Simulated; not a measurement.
# Al11P4B, PBE: a self-consistent calculation at fixed positions

Program: an electronic-structure code (development build), plane waves with its own PAW datasets. The cell is a crystal's, with a point defect. It was generated, and needn't be a real material.

## Input

Lengths are in Å, energies in eV and positions fractional. Keys for the starting density, mixing and convergence are left out.

```yaml
crystal:
  lattice:
    - [5.327146, -0.016334, 0.020253]
    - [-2.442767, 9.048511, -0.163485]
    - [-0.939359, -0.284617, 4.990491]
  atoms:
    - { symbol: Al, position: [0.717499, 0.371666, 0.183841] }
    - { symbol: Al, position: [0.276322, 0.628095, 0.82983] }
    - { symbol: Al, position: [0.996074, 0.000219, 0.991772] }
    - { symbol: Al, position: [0.899168, 0.126262, 0.48174] }
    - { symbol: Al, position: [0.107419, 0.87901, 0.524441] }
    - { symbol: P, position: [0.849894, 0.400107, 0.694836] }
    - { symbol: P, position: [0.145709, 0.600537, 0.299238] }
    - { symbol: Al, position: [0.166551, 0.321912, 0.054868] }
    - { symbol: Al, position: [0.823782, 0.679062, 0.942412] }
    - { symbol: Al, position: [0.532912, 0.123735, 0.846462] }
    - { symbol: Al, position: [0.468057, 0.873038, 0.156308] }
    - { symbol: P, position: [0.388847, 0.13139, 0.335601] }
    - { symbol: P, position: [0.610724, 0.868601, 0.669036] }
    - { symbol: Al, position: [0.33237, 0.371594, 0.584513] }
    - { symbol: Al, position: [0.671791, 0.626801, 0.424136] }
    - { symbol: B, position: [0.206297, 0.911959, 0.880492] }
kpoints:
  mp_grid: { grid: [4, 2, 4], shift: [0.5, 0.5, 0.5] }
magnetization:
  spin_polarized: false
scf:
  occupations: { method: cold, width: 0.042 }
  lower_state_search: "off"
hamiltonian:
  pseudopotentials: { kind: paw }
  xc: pbe
basis:
  ecutwfc: 420
```

## Result

- Free energy: -9085.4760 eV per cell, -567.8422 eV per atom (its zero depends on the PAW datasets)
- Energy extrapolated to zero smearing: -9085.4768 eV per cell
- Valence electrons: 56
- k-points at the start of the run: 16
- Spin: not polarised

Electrons near each atom are the smooth valence density's integral over a sphere (radii in Å: Al 1.40, P 1.39, B 1.15). The spheres may overlap, only waves up to 11 Å⁻¹ are summed, and the values aren't ionic charges.

| Atom | Electrons |
|---|---|
| Al 1 | 2.18 |
| Al 2 | 2.16 |
| Al 3 | 2.82 |
| Al 4 | 2.04 |
| Al 5 | 2.54 |
| P 6 | 4.60 |
| P 7 | 4.59 |
| Al 8 | 2.16 |
| Al 9 | 2.17 |
| Al 10 | 2.15 |
| Al 11 | 2.44 |
| P 12 | 4.68 |
| P 13 | 4.71 |
| Al 14 | 2.14 |
| Al 15 | 2.15 |
| B 16 | 3.45 |

Long-wave Fourier components of the smooth valence density, as its integral over the cell times exp(-iG·r), in electrons:

| h k l | d, Å | Re | Im |
|---|---|---|---|
| 0 1 0 | 9.017 | 1.71 | 1.44 |
| 1 0 0 | 5.041 | -0.09 | -2.23 |
| 1 -1 0 | 5.021 | -4.97 | -2.40 |
| 0 0 1 | 4.988 | -1.97 | 1.83 |
| 0 1 -1 | 4.510 | 2.88 | -0.43 |
| 0 2 0 | 4.509 | 1.96 | 2.06 |
| 0 1 1 | 4.234 | -0.48 | 2.49 |
| 1 1 0 | 3.964 | -2.89 | -1.57 |
| 1 0 -1 | 3.949 | 5.22 | -1.97 |
| 1 -2 0 | 3.935 | 4.98 | -1.32 |
| 1 -1 -1 | 3.842 | 1.75 | -1.00 |
| 0 2 -1 | 3.476 | 7.31 | 0.52 |
| 1 1 -1 | 3.428 | -1.40 | -1.74 |
| 1 -1 1 | 3.298 | -1.14 | -1.20 |

This state isn't known to be the ground state.
